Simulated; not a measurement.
# ErS2Tl, a composed functional: a self-consistent calculation at fixed positions

Program: an electronic-structure code (development build), plane waves with its own PAW datasets. The cell matches entry 1527313 of the Crystallography Open Database, at 1.032 times its volume per atom.

## Input

Lengths are in Å, energies in eV and positions fractional. Keys for the starting density, mixing and convergence are left out.

```yaml
crystal:
  lattice:
    - [2.00145346, 1.15553746, 7.55913754]
    - [-2.00145346, 1.15553746, 7.55913754]
    - [0.0, -2.31107493, 7.55913754]
  atoms:
    - { symbol: Er, position: [0.0, 0.0, 0.0], spin: 3.0 }
    - { symbol: S, position: [0.27, 0.27, 0.27] }
    - { symbol: S, position: [0.73, 0.73, 0.73] }
    - { symbol: Tl, position: [0.5, 0.5, 0.5] }
kpoints:
  mp_grid: { grid: [5, 5, 5], shift: [0, 0, 0] }
magnetization:
  spin_polarized: true
scf:
  occupations: { method: fermi_dirac }
hamiltonian:
  pseudopotentials: { kind: paw }
  xc: { preset: r2scan0, exx: 0.153 }
basis:
  ecutwfc: 500
```

## Result

- Free energy: -25372.3360 eV per cell, -6343.0840 eV per atom (its zero depends on the PAW datasets)
- Energy extrapolated to zero smearing: -25372.3360 eV per cell
- Valence electrons: 47
- k-points at the start of the run: 19
- Spin: collinear
- Total spin moment of the cell: about 3.0 μB

Electrons near each atom are the smooth valence density's integral over a sphere (radii in Å: Er 1.40, S 1.32, Tl 1.40). The spheres may overlap, only waves up to 11 Å⁻¹ are summed, and the values aren't ionic charges. The spin moments are the program's own, from other spheres that don't overlap.

| Atom | Electrons | Spin moment, μB |
|---|---|---|
| Er 1 | 19.74 | 3.00 |
| S 2 | 5.41 | -0.01 |
| S 3 | 5.41 | -0.01 |
| Tl 4 | 11.13 | 0.00 |

Long-wave Fourier components of the smooth valence density, as its integral over the cell times exp(-iG·r), in electrons:

| h k l | d, Å | Re | Im |
|---|---|---|---|
| 1 1 1 | 7.559 | 12.6 | 0.00 |
| 2 2 2 | 3.780 | 19.4 | 0.00 |
| 0 0 1 | 3.427 | 6.75 | 0.00 |
| 0 1 0 | 3.427 | 6.75 | 0.00 |
| 1 0 0 | 3.427 | 6.75 | 0.00 |
| 1 1 0 | 3.315 | 16.7 | 0.00 |
| 0 1 1 | 3.315 | 16.7 | 0.00 |
| 1 0 1 | 3.315 | 16.7 | 0.00 |
| 1 2 1 | 2.958 | 25.6 | 0.00 |
| 1 1 2 | 2.958 | 25.6 | 0.00 |
| 2 1 1 | 2.958 | 25.6 | 0.00 |
| 2 2 1 | 2.754 | 4.51 | 0.00 |
| 1 2 2 | 2.754 | 4.51 | 0.00 |
| 2 1 2 | 2.754 | 4.51 | 0.00 |

This state isn't known to be the ground state. A hybrid can settle in a wrong state on a partly filled d or f shell, so these values are doubtful.
